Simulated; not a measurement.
# Cd2Cr4O8, PBE +U: a self-consistent calculation at fixed positions

Program: an electronic-structure code (development build), plane waves with its own PAW datasets. The cell is strained, with displaced atoms. It was generated, and needn't be a real material.

## Input

Lengths are in Å, energies in eV and positions fractional. Keys for the starting density, mixing and convergence are left out.

```yaml
crystal:
  lattice:
    - [0.253583, 4.159434, 4.322754]
    - [4.311793, 0.281898, 4.294438]
    - [4.495229, 4.314555, 0.098462]
  atoms:
    - { symbol: Cd, position: [0.009416, 0.997008, 0.007042], spin: 0.0 }
    - { symbol: Cd, position: [0.244621, 0.253687, 0.258202], spin: 0.0 }
    - { symbol: Cr, position: [0.619182, 0.618872, 0.619918], spin: 3.0 }
    - { symbol: Cr, position: [0.128943, 0.612493, 0.625582], spin: 3.0 }
    - { symbol: Cr, position: [0.631291, 0.614124, 0.127212], spin: 3.0 }
    - { symbol: Cr, position: [0.606076, 0.138184, 0.625873], spin: -3.0 }
    - { symbol: O, position: [0.368896, 0.400344, 0.38343], spin: 0.0 }
    - { symbol: O, position: [0.403655, 0.872832, 0.852357], spin: 0.0 }
    - { symbol: O, position: [0.379129, 0.381569, 0.857231], spin: 0.0 }
    - { symbol: O, position: [0.859923, 0.421104, 0.856656], spin: 0.0 }
    - { symbol: O, position: [0.850926, 0.384201, 0.391018], spin: 0.0 }
    - { symbol: O, position: [0.86462, 0.862592, 0.860069], spin: 0.0 }
    - { symbol: O, position: [0.378307, 0.84265, 0.37903], spin: 0.0 }
    - { symbol: O, position: [0.867161, 0.857076, 0.410192], spin: 0.0 }
kpoints:
  mp_grid: { grid: [4, 4, 4], shift: [0.5, 0.0, 0.0] }
magnetization:
  spin_polarized: true
scf:
  occupations: { method: cold, width: 0.128 }
hamiltonian:
  pseudopotentials: { kind: paw }
  xc: pbe
  hubbard:
    projectors: all-electron-ortho-atomic
    sites: [{ species: Cr, l: d, u_eff: 1.4 }]
basis:
  ecutwfc: 420
```

## Result

- Free energy: -34557.0164 eV per cell, -2468.3583 eV per atom (its zero depends on the PAW datasets)
- Energy extrapolated to zero smearing: -34557.0164 eV per cell
- Valence electrons: 144
- k-points at the start of the run: 32
- Spin: collinear
- Total spin moment of the cell: about 6.0 μB

Electrons near each atom are the smooth valence density's integral over a sphere (radii in Å: Cd 1.40, Cr 1.40, O 0.95). The spheres may overlap, only waves up to 11 Å⁻¹ are summed, and the values aren't ionic charges. The spin moments are the program's own, from other spheres that don't overlap.

| Atom | Electrons | Spin moment, μB |
|---|---|---|
| Cd 1 | 19.51 | 0.00 |
| Cd 2 | 19.69 | 0.00 |
| Cr 3 | 13.85 | 2.43 |
| Cr 4 | 14.18 | 2.32 |
| Cr 5 | 13.82 | 2.44 |
| Cr 6 | 13.91 | -2.30 |
| O 7 | 5.80 | -0.01 |
| O 8 | 5.81 | -0.02 |
| O 9 | 5.78 | 0.01 |
| O 10 | 5.81 | -0.01 |
| O 11 | 5.84 | 0.00 |
| O 12 | 5.71 | -0.01 |
| O 13 | 5.80 | 0.00 |
| O 14 | 5.76 | 0.00 |

Long-wave Fourier components of the smooth valence density, as the integral over the cell of the density times exp(-iG·r), in electrons:

| h k l | d, Å | Re | Im |
|---|---|---|---|
| 1 1 1 | 5.104 | -2.03 | -4.07 |
| 0 0 1 | 4.948 | -4.11 | 1.95 |
| 1 0 0 | 4.707 | -2.23 | -0.48 |
| 0 1 0 | 4.660 | -5.63 | 1.49 |
| 0 1 1 | 4.259 | 2.09 | 0.67 |
| 1 1 0 | 4.258 | -0.91 | -0.63 |
| 1 0 1 | 4.078 | 0.83 | -1.33 |
| 1 1 2 | 3.111 | 28.0 | -2.77 |
| 1 2 1 | 3.032 | 28.1 | -0.61 |
| 1 0 -1 | 2.990 | 27.3 | 2.52 |
| 2 1 1 | 2.989 | 27.0 | -2.17 |
| 0 1 -1 | 2.903 | 27.0 | 1.03 |
| 1 -1 0 | 2.804 | 26.3 | -2.26 |
| 1 2 2 | 2.655 | 22.1 | -24.1 |

This state isn't known to be the ground state.
